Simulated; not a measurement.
# O8Na6Sb2, r2SCAN: a self-consistent calculation at fixed positions

Program: an electronic-structure code (development build), plane waves with its own PAW datasets. The cell is strained, with displaced atoms. It was generated, and needn't be a real material.

## Input

Lengths are in Å, energies in eV and positions fractional. Keys for the starting density, mixing and convergence are left out.

```yaml
crystal:
  lattice:
    - [5.620247, -0.124272, -0.016618]
    - [-0.141428, 6.58652, 0.068517]
    - [-1.760035, 0.091686, 5.056067]
  atoms:
    - { symbol: O, position: [0.199968, 0.319684, 0.430144] }
    - { symbol: O, position: [0.794568, 0.380807, 0.016829] }
    - { symbol: O, position: [0.76327, 0.651417, 0.505242] }
    - { symbol: O, position: [0.233982, 0.630737, 0.966431] }
    - { symbol: Na, position: [0.497537, 0.366386, 0.239372] }
    - { symbol: Na, position: [0.449237, 0.611114, 0.707194] }
    - { symbol: Sb, position: [0.042329, 0.139466, 0.24142] }
    - { symbol: Sb, position: [0.033603, 0.887738, 0.741826] }
    - { symbol: O, position: [0.204785, 0.098631, 0.990659] }
    - { symbol: O, position: [0.814641, 0.142882, 0.493513] }
    - { symbol: O, position: [0.778048, 0.872459, 0.007771] }
    - { symbol: O, position: [0.194246, 0.896952, 0.515043] }
    - { symbol: Na, position: [0.496001, 0.872616, 0.25148] }
    - { symbol: Na, position: [0.491707, 0.102893, 0.782206] }
    - { symbol: Na, position: [0.008819, 0.600479, 0.276729] }
    - { symbol: Na, position: [0.01658, 0.410883, 0.769896] }
kpoints:
  mp_grid: { grid: [4, 3, 4], shift: [0.0, 0.0, 0.0] }
magnetization:
  spin_polarized: false
scf:
  occupations: { method: tetrahedron }
  lower_state_search: "off"
hamiltonian:
  pseudopotentials: { kind: paw }
  xc: r2scan
basis:
  ecutwfc: 500
```

## Result

- Free energy: -26478.9494 eV per cell, -1654.9343 eV per atom (its zero depends on the PAW datasets)
- Valence electrons: 132
- k-points at the start of the run: 26
- Spin: not polarised

Electrons near each atom are the smooth valence density's integral over a sphere (radii in Å: O 0.95, Na 1.40, Sb 1.40). The spheres may overlap, only waves up to 11 Å⁻¹ are summed, and the values aren't ionic charges.

| Atom | Electrons |
|---|---|
| O 1 | 6.07 |
| O 2 | 5.64 |
| O 3 | 5.63 |
| O 4 | 5.68 |
| Na 5 | 8.49 |
| Na 6 | 8.51 |
| Sb 7 | 14.51 |
| Sb 8 | 13.87 |
| O 9 | 5.91 |
| O 10 | 5.66 |
| O 11 | 5.57 |
| O 12 | 5.96 |
| Na 13 | 8.56 |
| Na 14 | 8.57 |
| Na 15 | 8.81 |
| Na 16 | 8.98 |

Long-wave Fourier components of the smooth valence density, as the integral over the cell of the density times exp(-iG·r), in electrons:

| h k l | d, Å | Re | Im |
|---|---|---|---|
| 0 1 0 | 6.581 | 7.51 | -1.31 |
| 1 0 0 | 5.300 | 18.9 | -9.55 |
| 0 0 1 | 5.050 | 0.12 | -1.62 |
| 1 0 -1 | 4.468 | -4.53 | -0.49 |
| 1 -1 0 | 4.199 | 4.68 | -0.49 |
| 1 1 0 | 4.060 | 2.64 | -6.54 |
| 0 1 1 | 4.047 | -9.96 | -0.75 |
| 0 1 -1 | 3.967 | 11.0 | -4.47 |
| 1 -1 -1 | 3.780 | -10.7 | 4.82 |
| 1 1 -1 | 3.618 | 5.73 | -5.11 |
| 0 2 0 | 3.290 | 3.90 | -0.67 |
| 1 0 1 | 3.170 | 0.87 | 0.22 |
| 1 -1 1 | 2.864 | -0.59 | -4.97 |
| 1 1 1 | 2.847 | -7.35 | 7.96 |

This state isn't known to be the ground state.
